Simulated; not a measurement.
# S4Cl4Nb2, PBE: a self-consistent calculation at fixed positions

Program: an electronic-structure code (development build), plane waves with its own PAW datasets. The cell is a slab in vacuum. It was generated, and needn't be a real material.

## Input

Lengths are in Å, energies in eV and positions fractional. Keys for the starting density, mixing and convergence are left out.

```yaml
crystal:
  lattice:
    - [6.720305, 0.0, 0.0]
    - [0.950337, -6.283711, 0.0]
    - [0.0, 0.0, 16.188414]
  atoms:
    - { symbol: S, position: [0.416803, 0.14889, 0.109379] }
    - { symbol: S, position: [0.836592, 0.29333, 0.204649] }
    - { symbol: Cl, position: [0.483288, 0.986509, 0.300727] }
    - { symbol: Cl, position: [0.877371, 0.812055, 0.154851] }
    - { symbol: Cl, position: [0.769629, 0.44729, 0.026281] }
    - { symbol: Cl, position: [0.357886, 0.635796, 0.170696] }
    - { symbol: Nb, position: [0.150843, 0.013726, 0.201326] }
    - { symbol: Nb, position: [0.098412, 0.398261, 0.117509] }
    - { symbol: S, position: [0.191316, 0.062698, 0.049718] }
    - { symbol: S, position: [0.056404, 0.385863, 0.262391] }
kpoints:
  mp_grid: { grid: [3, 3, 1], shift: [0.0, 0.0, 0.0] }
magnetization:
  spin_polarized: false
scf:
  occupations: { method: fermi_dirac }
  lower_state_search: "off"
hamiltonian:
  pseudopotentials: { kind: paw }
  xc: pbe
basis:
  ecutwfc: 420
```

## Result

- Free energy: -17038.6161 eV per cell, -1703.8616 eV per atom (its zero depends on the PAW datasets)
- Energy extrapolated to zero smearing: -17038.6158 eV per cell
- Valence electrons: 78
- k-points at the start of the run: 5
- Spin: not polarised

Electrons near each atom are the smooth valence density's integral over a sphere (radii in Å: S 1.32, Cl 1.28, Nb 1.40). The spheres may overlap, only waves up to 11 Å⁻¹ are summed, and the values aren't ionic charges.

| Atom | Electrons |
|---|---|
| S 1 | 5.59 |
| S 2 | 5.67 |
| Cl 3 | 6.12 |
| Cl 4 | 6.19 |
| Cl 5 | 6.14 |
| Cl 6 | 6.20 |
| Nb 7 | 11.27 |
| Nb 8 | 11.48 |
| S 9 | 5.67 |
| S 10 | 5.71 |

Long-wave Fourier components of the smooth valence density, as its integral over the cell times exp(-iG·r), in electrons:

| h k l | d, Å | Re | Im |
|---|---|---|---|
| 0 0 1 | 16.188 | 36.0 | -56.6 |
| 0 0 2 | 8.094 | -17.7 | -38.1 |
| 1 0 0 | 6.645 | 15.2 | -14.8 |
| 0 1 0 | 6.284 | 3.21 | -12.6 |
| 1 0 1 | 6.147 | -2.97 | -17.0 |
| 1 0 -1 | 6.147 | 23.9 | 5.48 |
| 0 1 1 | 5.858 | -11.9 | -13.4 |
| 0 1 -1 | 5.858 | 2.46 | -1.78 |
| 0 0 3 | 5.396 | -17.8 | -2.52 |
| 1 0 2 | 5.136 | -14.6 | -6.32 |
| 1 0 -2 | 5.136 | 6.80 | 21.1 |
| 0 1 2 | 4.964 | -14.2 | 1.82 |
| 0 1 -2 | 4.964 | -3.44 | -5.02 |
| 1 1 0 | 4.950 | -11.1 | -17.4 |

This state isn't known to be the ground state.
